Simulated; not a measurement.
# MgSb, PBE: a self-consistent calculation at fixed positions

Program: an electronic-structure code (development build), plane waves with its own PAW datasets. The cell is a known structure type with other elements put in, then strained and with its atoms displaced. It was generated, and needn't be a real material.

## Input

Lengths are in Å, energies in eV and positions fractional. Keys for the starting density, mixing and convergence are left out.

```yaml
crystal:
  lattice:
    - [3.475555, 0.028987, 0.007198]
    - [0.028987, 3.469136, -0.008728]
    - [0.007198, -0.008728, 3.482506]
  atoms:
    - { symbol: Mg, position: [0.03039, 0.955907, 0.990398] }
    - { symbol: Sb, position: [0.496957, 0.469804, 0.440725] }
kpoints:
  mp_grid: { grid: [5, 5, 5], shift: [0.5, 0.0, 0.0] }
magnetization:
  spin_polarized: false
scf:
  occupations: { method: fermi_dirac }
  lower_state_search: "off"
hamiltonian:
  pseudopotentials: { kind: paw }
  xc: pbe
basis:
  ecutwfc: 420
```

## Result

- Free energy: -8408.3125 eV per cell, -4204.1563 eV per atom (its zero depends on the PAW datasets)
- Energy extrapolated to zero smearing: -8408.2995 eV per cell
- Valence electrons: 25
- k-points at the start of the run: 63
- Spin: not polarised

Electrons near each atom are the smooth valence density's integral over a sphere (radii in Å: Mg 1.40, Sb 1.40). The spheres may overlap, only waves up to 11 Å⁻¹ are summed, and the values aren't ionic charges.

| Atom | Electrons |
|---|---|
| Mg 1 | 9.01 |
| Sb 2 | 13.18 |

Long-wave Fourier components of the smooth valence density, as its integral over the cell times exp(-iG·r), in electrons:

| h k l | d, Å | Re | Im |
|---|---|---|---|
| 0 0 1 | 3.482 | -1.75 | -3.19 |
| 1 0 0 | 3.475 | -2.57 | -1.64 |
| 0 1 0 | 3.469 | -2.51 | 0.19 |
| 1 1 0 | 2.476 | 13.7 | 2.09 |
| 1 0 1 | 2.465 | 13.2 | 1.96 |
| 0 1 -1 | 2.464 | 13.5 | 0.06 |
| 1 0 -1 | 2.455 | 13.1 | -4.13 |
| 0 1 1 | 2.451 | 12.2 | 6.02 |
| 1 -1 0 | 2.435 | 12.9 | -4.12 |
| 1 1 -1 | 2.018 | -0.03 | 1.11 |
| 1 1 1 | 2.017 | 0.80 | -2.38 |
| 1 -1 1 | 2.002 | -0.43 | -3.44 |
| 1 -1 -1 | 1.989 | 0.00 | 0.10 |
| 0 0 2 | 1.741 | 8.77 | 3.94 |

This state isn't known to be the ground state.
